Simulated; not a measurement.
# Bi4MnS6Te, r2SCAN: a self-consistent calculation at fixed positions

Program: an electronic-structure code (development build), plane waves with its own PAW datasets. The cell is a crystal's, with a point defect. It was generated, and needn't be a real material.

## Input

Lengths are in Å, energies in eV and positions fractional. Keys for the starting density, mixing and convergence are left out.

```yaml
crystal:
  lattice:
    - [-0.075153, 4.038981, -0.026079]
    - [6.692408, -2.141741, 0.049787]
    - [3.039927, 0.018114, -11.803806]
  atoms:
    - { symbol: Bi, position: [0.021977, 0.198552, 0.093503] }
    - { symbol: Bi, position: [0.853442, 0.785919, 0.931985] }
    - { symbol: Bi, position: [0.328345, 0.634001, 0.336269] }
    - { symbol: Bi, position: [0.683453, 0.394032, 0.652456] }
    - { symbol: Mn, position: [0.04441, 0.959361, 0.520166] }
    - { symbol: S, position: [0.978902, 0.962404, 0.305808] }
    - { symbol: S, position: [0.051729, 0.040388, 0.734282] }
    - { symbol: S, position: [0.310158, 0.51971, 0.846883] }
    - { symbol: S, position: [0.727127, 0.516057, 0.167511] }
    - { symbol: Te, position: [0.274363, 0.666492, 0.552483] }
    - { symbol: S, position: [0.62561, 0.300162, 0.437986] }
    - { symbol: S, position: [0.46659, 0.041695, 0.983646] }
kpoints:
  mp_grid: { grid: [5, 3, 2], shift: [0.5, 0.0, 0.5] }
magnetization:
  spin_polarized: false
scf:
  occupations: { method: fermi_dirac }
  lower_state_search: "off"
hamiltonian:
  pseudopotentials: { kind: paw }
  xc: r2scan
total_charge: 1
basis:
  ecutwfc: 500
```

## Result

- Free energy: -65983.3719 eV per cell, -5498.6143 eV per atom (its zero depends on the PAW datasets)
- Energy extrapolated to zero smearing: -65983.2222 eV per cell
- Valence electrons: 126
- k-points at the start of the run: 15
- Spin: not polarised

Electrons near each atom are the smooth valence density's integral over a sphere (radii in Å: Bi 1.40, Mn 1.40, S 1.32, Te 1.40). The spheres may overlap, only waves up to 11 Å⁻¹ are summed, and the values aren't ionic charges.

| Atom | Electrons |
|---|---|
| Bi 1 | 12.51 |
| Bi 2 | 12.57 |
| Bi 3 | 12.58 |
| Bi 4 | 12.67 |
| Mn 5 | 13.96 |
| S 6 | 5.18 |
| S 7 | 5.15 |
| S 8 | 5.07 |
| S 9 | 5.07 |
| Te 10 | 14.36 |
| S 11 | 5.11 |
| S 12 | 5.24 |

Long-wave Fourier components of the smooth valence density, as its integral over the cell times exp(-iG·r), in electrons:

| h k l | d, Å | Re | Im |
|---|---|---|---|
| 0 0 1 | 11.820 | -15.7 | 2.76 |
| 0 1 0 | 6.450 | -2.32 | 12.4 |
| 0 1 1 | 6.352 | 7.07 | -11.3 |
| 0 0 2 | 5.910 | 22.0 | -7.38 |
| 0 1 -1 | 5.157 | 8.09 | -9.12 |
| 0 1 2 | 5.009 | -6.48 | 11.8 |
| 0 0 3 | 3.940 | 2.06 | 12.7 |
| 0 1 -2 | 3.908 | 33.6 | 6.30 |
| 1 -1 0 | 3.896 | 12.9 | -0.21 |
| 1 0 0 | 3.810 | 15.3 | -6.34 |
| 0 1 3 | 3.800 | -35.3 | -5.73 |
| 1 -1 -1 | 3.770 | -2.60 | 4.21 |
| 1 0 1 | 3.719 | -1.44 | 14.0 |
| 1 -1 1 | 3.634 | 23.1 | 6.22 |

This state isn't known to be the ground state.
